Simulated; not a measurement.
# Cd3Si2Tb2, PBE: a self-consistent calculation at fixed positions

Program: an electronic-structure code (development build), plane waves with its own PAW datasets. The cell is a known structure type with other elements put in, then strained and with its atoms displaced. It was generated, and needn't be a real material.

## Input

Lengths are in Å, energies in eV and positions fractional. Keys for the starting density, mixing and convergence are left out.

```yaml
crystal:
  lattice:
    - [-0.130966, 4.315377, 0.000463]
    - [5.614612, -2.322764, 0.00936]
    - [1.374905, -0.042006, -7.160162]
  atoms:
    - { symbol: Cd, position: [0.97834, 0.986505, 0.000926] }
    - { symbol: Cd, position: [0.292872, 0.634578, 0.858965] }
    - { symbol: Cd, position: [0.702908, 0.370105, 0.120732] }
    - { symbol: Si, position: [0.07923, 0.173505, 0.360597] }
    - { symbol: Si, position: [0.892898, 0.794329, 0.644566] }
    - { symbol: Tb, position: [0.630113, 0.238859, 0.654447] }
    - { symbol: Tb, position: [0.369737, 0.745354, 0.30931] }
kpoints:
  mp_grid: { grid: [5, 4, 3], shift: [0.5, 0.5, 0.0] }
magnetization:
  spin_polarized: false
scf:
  occupations: { method: fermi_dirac }
  lower_state_search: "off"
hamiltonian:
  pseudopotentials: { kind: paw }
  xc: pbe
basis:
  ecutwfc: 420
```

## Result

- Free energy: -45914.4630 eV per cell, -6559.2090 eV per atom (its zero depends on the PAW datasets)
- Energy extrapolated to zero smearing: -45913.5757 eV per cell
- Valence electrons: 106
- k-points at the start of the run: 30
- Spin: not polarised

Electrons near each atom are the smooth valence density's integral over a sphere (radii in Å: Cd 1.40, Si 1.40, Tb 1.40). The spheres may overlap, only waves up to 11 Å⁻¹ are summed, and the values aren't ionic charges.

| Atom | Electrons |
|---|---|
| Cd 1 | 18.73 |
| Cd 2 | 18.78 |
| Cd 3 | 18.73 |
| Si 4 | 3.14 |
| Si 5 | 3.15 |
| Tb 6 | 16.79 |
| Tb 7 | 16.79 |

Long-wave Fourier components of the smooth valence density, as its integral over the cell times exp(-iG·r), in electrons:

| h k l | d, Å | Re | Im |
|---|---|---|---|
| 0 0 1 | 7.162 | 23.6 | -0.26 |
| 0 1 0 | 5.444 | -3.44 | 2.07 |
| 0 1 1 | 4.786 | 4.56 | 3.60 |
| 1 -1 0 | 4.090 | -18.3 | 1.34 |
| 0 1 -1 | 3.990 | -4.64 | 3.08 |
| 1 0 0 | 3.929 | -8.92 | 2.30 |
| 1 -1 -1 | 3.665 | 13.5 | 1.62 |
| 0 0 2 | 3.581 | -2.24 | -3.78 |
| 1 0 1 | 3.546 | 18.5 | 1.92 |
| 1 -1 1 | 3.449 | 9.80 | -0.41 |
| 1 0 -1 | 3.351 | 12.4 | 0.57 |
| 0 1 2 | 3.287 | -23.0 | -6.73 |
| 1 -2 0 | 2.860 | 52.6 | -0.72 |
| 1 -2 -1 | 2.802 | 4.36 | 4.00 |

This state isn't known to be the ground state.
